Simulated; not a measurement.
# HgSe, PBEsol with spin-orbit coupling: a self-consistent calculation at fixed positions

Program: an electronic-structure code (development build), plane waves with its own PAW datasets. The cell matches entry 1538962 of the Crystallography Open Database, at 1.014 times its volume per atom.

## Input

Lengths are in Å, energies in eV and positions fractional. Keys for the starting density, mixing and convergence are left out.

```yaml
crystal:
  lattice:
    - [0.0, 3.05065151, 3.05065151]
    - [3.05065151, 0.0, 3.05065151]
    - [3.05065151, 3.05065151, 0.0]
  atoms:
    - { symbol: Hg, position: [0.0, 0.0, 0.0] }
    - { symbol: Se, position: [0.25, 0.25, 0.25] }
kpoints:
  mp_grid: { grid: [5, 5, 5], shift: [0.0, 0.0, 0.0] }
magnetization:
  noncollinear: true
  spin_orbit: true
scf:
  occupations: { method: methfessel_paxton, width: 0.0976 }
hamiltonian:
  pseudopotentials: { kind: paw_fr }
  xc: pbesol
basis:
  ecutwfc: 420
```

## Result

- Free energy: -19132.6349 eV per cell, -9566.3175 eV per atom (its zero depends on the PAW datasets)
- Energy extrapolated to zero smearing: -19132.6348 eV per cell
- Valence electrons: 36
- k-points at the start of the run: 10
- Spin: spinor wavefunctions, with every site's spin moment under 0.01 μB

Electrons near each atom are the smooth valence density's integral over a sphere (radii in Å: Hg 1.40, Se 1.40). The spheres may overlap, only waves up to 11 Å⁻¹ are summed, and the values aren't ionic charges.

| Atom | Electrons |
|---|---|
| Hg 1 | 18.64 |
| Se 2 | 15.00 |

Long-wave Fourier components of the smooth valence density, as its integral over the cell times exp(-iG·r), in electrons:

| h k l | d, Å | Re | Im |
|---|---|---|---|
| 0 0 1 | 3.523 | 14.0 | -11.9 |
| 0 1 0 | 3.523 | 14.0 | -11.9 |
| 1 0 0 | 3.523 | 14.0 | -11.9 |
| 1 1 1 | 3.523 | 14.0 | 11.9 |
| 0 1 1 | 3.051 | 1.66 | 0.00 |
| 1 0 1 | 3.051 | 1.66 | 0.00 |
| 1 1 0 | 3.051 | 1.66 | 0.00 |
| 0 1 -1 | 2.157 | 17.0 | 0.00 |
| 1 0 -1 | 2.157 | 17.0 | 0.00 |
| 1 1 2 | 2.157 | 17.0 | 0.00 |
| 1 2 1 | 2.157 | 17.0 | 0.00 |
| 1 -1 0 | 2.157 | 17.0 | 0.00 |
| 2 1 1 | 2.157 | 17.0 | 0.00 |
| 0 1 2 | 1.840 | 6.69 | 7.12 |

This state isn't known to be the ground state.
